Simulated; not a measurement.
# Na2V2F4O4, r2SCAN: a self-consistent calculation at fixed positions

Program: an electronic-structure code (development build), plane waves with its own PAW datasets. The cell is strained, with displaced atoms. It was generated, and needn't be a real material.

## Input

Lengths are in Å, energies in eV and positions fractional. Keys for the starting density, mixing and convergence are left out.

```yaml
crystal:
  lattice:
    - [6.5287049, -0.00964639, 0.04351253]
    - [-0.00541187, 3.62413106, 0.00537853]
    - [-2.5083898, 0.01392007, 6.89410681]
  atoms:
    - { symbol: Na, position: [0.63883579, 0.74456914, 0.21069937] }
    - { symbol: Na, position: [0.3673807, 0.23906636, 0.79185883] }
    - { symbol: V, position: [0.13702426, 0.25040224, 0.21472054] }
    - { symbol: V, position: [0.86365854, 0.75116735, 0.78300719] }
    - { symbol: F, position: [0.62083463, 0.7328561, 0.88375534] }
    - { symbol: F, position: [0.37708628, 0.23673072, 0.1183468] }
    - { symbol: F, position: [0.13910409, 0.72881075, 0.75834182] }
    - { symbol: F, position: [0.86107685, 0.22436403, 0.24423108] }
    - { symbol: O, position: [0.90380092, 0.23138102, 0.86121861] }
    - { symbol: O, position: [0.09492399, 0.72563906, 0.14267271] }
    - { symbol: O, position: [0.71602407, 0.75654762, 0.55717929] }
    - { symbol: O, position: [0.28533539, 0.24954621, 0.44474207] }
kpoints:
  mp_grid: { grid: [3, 5, 3], shift: [0.0, 0.5, 0.0] }
magnetization:
  spin_polarized: false
scf:
  occupations: { method: fermi_dirac, width: 0.0111 }
  lower_state_search: "off"
hamiltonian:
  pseudopotentials: { kind: paw }
  xc: r2scan
basis:
  ecutwfc: 500
```

## Result

- Free energy: -14336.1653 eV per cell, -1194.6804 eV per atom (its zero depends on the PAW datasets)
- Energy extrapolated to zero smearing: -14336.1653 eV per cell
- Valence electrons: 96
- k-points at the start of the run: 23
- Spin: not polarised

Electrons near each atom are the smooth valence density's integral over a sphere (radii in Å: Na 1.40, V 1.40, F 0.96, O 0.95). The spheres may overlap, only waves up to 11 Å⁻¹ are summed, and the values aren't ionic charges.

| Atom | Electrons |
|---|---|
| Na 1 | 8.32 |
| Na 2 | 8.31 |
| V 3 | 13.87 |
| V 4 | 13.90 |
| F 5 | 6.74 |
| F 6 | 6.74 |
| F 7 | 6.74 |
| F 8 | 6.74 |
| O 9 | 5.70 |
| O 10 | 5.72 |
| O 11 | 5.68 |
| O 12 | 5.65 |

Long-wave Fourier components of the smooth valence density, as its integral over the cell times exp(-iG·r), in electrons:

| h k l | d, Å | Re | Im |
|---|---|---|---|
| 0 0 1 | 6.911 | 16.1 | -0.10 |
| 1 0 0 | 6.150 | 9.80 | 0.15 |
| 1 0 -1 | 5.627 | 11.0 | 0.12 |
| 1 0 1 | 3.979 | -6.28 | -0.35 |
| 0 1 0 | 3.624 | 0.34 | -0.01 |
| 1 0 -2 | 3.567 | -7.17 | 0.13 |
| 0 0 2 | 3.455 | -33.4 | 0.12 |
| 2 0 -1 | 3.243 | 25.4 | -0.66 |
| 0 1 1 | 3.213 | -18.5 | -0.72 |
| 0 1 -1 | 3.206 | 17.8 | 0.40 |
| 1 -1 0 | 3.125 | 25.5 | 0.75 |
| 1 1 0 | 3.120 | -25.8 | 1.20 |
| 2 0 0 | 3.075 | -10.7 | 0.19 |
| 1 -1 -1 | 3.053 | -15.5 | 0.11 |

This state isn't known to be the ground state.
